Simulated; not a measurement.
# Cl6ZrTe4, a composed functional: a self-consistent calculation at fixed positions

Program: an electronic-structure code (development build), plane waves with its own PAW datasets. The cell is a known structure type with other elements put in, at an estimated volume. It was generated, and needn't be a real material.

## Input

Lengths are in Å, energies in eV and positions fractional. Keys for the starting density, mixing and convergence are left out.

```yaml
crystal:
  lattice:
    - [6.837372, 0.0, 0.0]
    - [0.632094, 6.865858, 0.0]
    - [1.962637, 2.029648, 7.43323]
  atoms:
    - { symbol: Cl, position: [0.1227, 0.6477, 0.1084] }
    - { symbol: Cl, position: [0.8773, 0.3523, 0.8916] }
    - { symbol: Zr, position: [0.0, 0.0, 0.0] }
    - { symbol: Cl, position: [0.2157, 0.0229, 0.6954] }
    - { symbol: Cl, position: [0.7843, 0.9771, 0.3046] }
    - { symbol: Cl, position: [0.27, 0.127, 0.0884] }
    - { symbol: Cl, position: [0.73, 0.873, 0.9116] }
    - { symbol: Te, position: [0.50408, 0.4202, 0.28775] }
    - { symbol: Te, position: [0.49592, 0.5798, 0.71225] }
    - { symbol: Te, position: [0.27738, 0.68076, 0.45809] }
    - { symbol: Te, position: [0.72262, 0.31924, 0.54191] }
kpoints:
  mp_grid: { grid: [3, 3, 3], shift: [0.5, 0.0, 0.0] }
magnetization:
  spin_polarized: false
scf:
  occupations: { method: fermi_dirac, width: 0.0673 }
  lower_state_search: "off"
hamiltonian:
  pseudopotentials: { kind: paw }
  xc: { exchange: r2scan, correlation: pbe }
basis:
  ecutwfc: 500
```

## Result

- Free energy: -38686.2476 eV per cell, -3516.9316 eV per atom (its zero depends on the PAW datasets)
- Energy extrapolated to zero smearing: -38686.2476 eV per cell
- Valence electrons: 118
- k-points at the start of the run: 14
- Spin: not polarised

Electrons near each atom are the smooth valence density's integral over a sphere (radii in Å: Cl 1.28, Zr 1.40, Te 1.40). The spheres may overlap, only waves up to 11 Å⁻¹ are summed, and the values aren't ionic charges.

| Atom | Electrons |
|---|---|
| Cl 1 | 6.26 |
| Cl 2 | 6.26 |
| Zr 3 | 9.89 |
| Cl 4 | 6.27 |
| Cl 5 | 6.27 |
| Cl 6 | 6.27 |
| Cl 7 | 6.27 |
| Te 8 | 13.96 |
| Te 9 | 13.96 |
| Te 10 | 13.96 |
| Te 11 | 13.96 |

Long-wave Fourier components of the smooth valence density, as the integral over the cell of the density times exp(-iG·r), in electrons:

| h k l | d, Å | Re | Im |
|---|---|---|---|
| 0 0 1 | 7.433 | -7.76 | 0.00 |
| 1 0 0 | 6.624 | -12.9 | 0.00 |
| 0 1 0 | 6.623 | -12.9 | 0.00 |
| 0 1 1 | 5.755 | 20.3 | 0.00 |
| 1 0 1 | 5.635 | 17.7 | 0.00 |
| 1 1 1 | 4.854 | -0.44 | 0.00 |
| 1 1 0 | 4.743 | 47.8 | 0.00 |
| 1 -1 0 | 4.626 | 9.34 | 0.00 |
| 1 0 -1 | 4.459 | 27.8 | 0.00 |
| 0 1 -1 | 4.402 | 23.5 | 0.00 |
| 1 -1 -1 | 3.967 | 21.4 | 0.00 |
| 1 -1 1 | 3.889 | 12.9 | 0.00 |
| 0 0 2 | 3.717 | 5.51 | 0.00 |
| 0 1 2 | 3.681 | 6.05 | 0.00 |

This state isn't known to be the ground state.
